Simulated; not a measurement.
# CrFeCu, PBEsol: a self-consistent calculation at fixed positions

Program: an electronic-structure code (development build), plane waves with its own PAW datasets. The cell is a known structure type with other elements put in, at an estimated volume. It was generated, and needn't be a real material.

## Input

Lengths are in Å, energies in eV and positions fractional. Keys for the starting density, mixing and convergence are left out.

```yaml
crystal:
  lattice:
    - [2.57891629, 0.0, 0.0]
    - [-1.28945815, 2.23340702, 0.0]
    - [0.0, 0.0, 6.31690073]
  atoms:
    - { symbol: Cr, position: [0.0, 0.0, 0.0], spin: 2.26, spin_axis: [0.0, 0.0, 1.0] }
    - { symbol: Fe, position: [0.333333333, 0.666666667, 0.333333333], spin: 3.01, spin_axis: [1.0, 0.0, 0.0] }
    - { symbol: Cu, position: [0.666666667, 0.333333333, 0.666666667] }
kpoints:
  mp_grid: { grid: [8, 8, 3], shift: [0.0, 0.0, 0.5] }
magnetization:
  noncollinear: true
  spin_orbit: false
scf:
  occupations: { method: fermi_dirac, width: 0.0314 }
hamiltonian:
  pseudopotentials: { kind: paw }
  xc: pbesol
basis:
  ecutwfc: 420
```

## Result

The moments were held by a constraint that the input above leaves out: spin_locking {"lock_directions": true}.

- Free energy: -14385.8094 eV per cell, -4795.2698 eV per atom (its zero depends on the PAW datasets)
- Energy extrapolated to zero smearing: -14385.8013 eV per cell
- Valence electrons: 49
- k-points at the start of the run: 25
- Spin: spinor wavefunctions
- Total spin moment of the cell: about (2.1, 0.0, 0.0) μB

Electrons near each atom are the smooth valence density's integral over a sphere (radii in Å: Cr 1.40, Fe 1.40, Cu 1.40). The spheres may overlap, only waves up to 11 Å⁻¹ are summed, and the values aren't ionic charges. The spin moments are the program's own, under a smooth weight round each atom that overlaps its neighbours', so an atom can show some of a neighbour's spin and they needn't add up to the total.

| Atom | Electrons | Spin moment (x, y, z), μB |
|---|---|---|
| Cr 1 | 13.70 | 0.01, 0.00, 0.00 |
| Fe 2 | 15.86 | 2.02, 0.00, 0.00 |
| Cu 3 | 18.91 | 0.04, 0.00, 0.00 |

Long-wave Fourier components of the smooth valence density, as its integral over the cell times exp(-iG·r), in electrons:

| h k l | d, Å | Re | Im |
|---|---|---|---|
| 0 0 1 | 6.317 | -3.58 | 2.64 |
| 0 0 2 | 3.159 | -3.63 | -2.71 |
| 0 1 0 | 2.233 | -3.45 | -2.65 |
| 1 0 0 | 2.233 | -3.45 | 2.65 |
| 1 -1 0 | 2.233 | -3.45 | -2.65 |
| 0 1 1 | 2.106 | 27.4 | 0.00 |
| 0 1 -1 | 2.106 | -3.40 | 2.63 |
| 1 0 1 | 2.106 | -3.40 | -2.63 |
| 1 0 -1 | 2.106 | 27.4 | 0.00 |
| 1 -1 1 | 2.106 | 27.4 | 0.00 |
| 1 -1 -1 | 2.106 | -3.40 | 2.63 |
| 0 0 3 | 2.106 | 27.5 | 0.01 |
| 0 1 2 | 1.824 | -3.13 | 2.48 |
| 0 1 -2 | 1.824 | 23.9 | 0.00 |
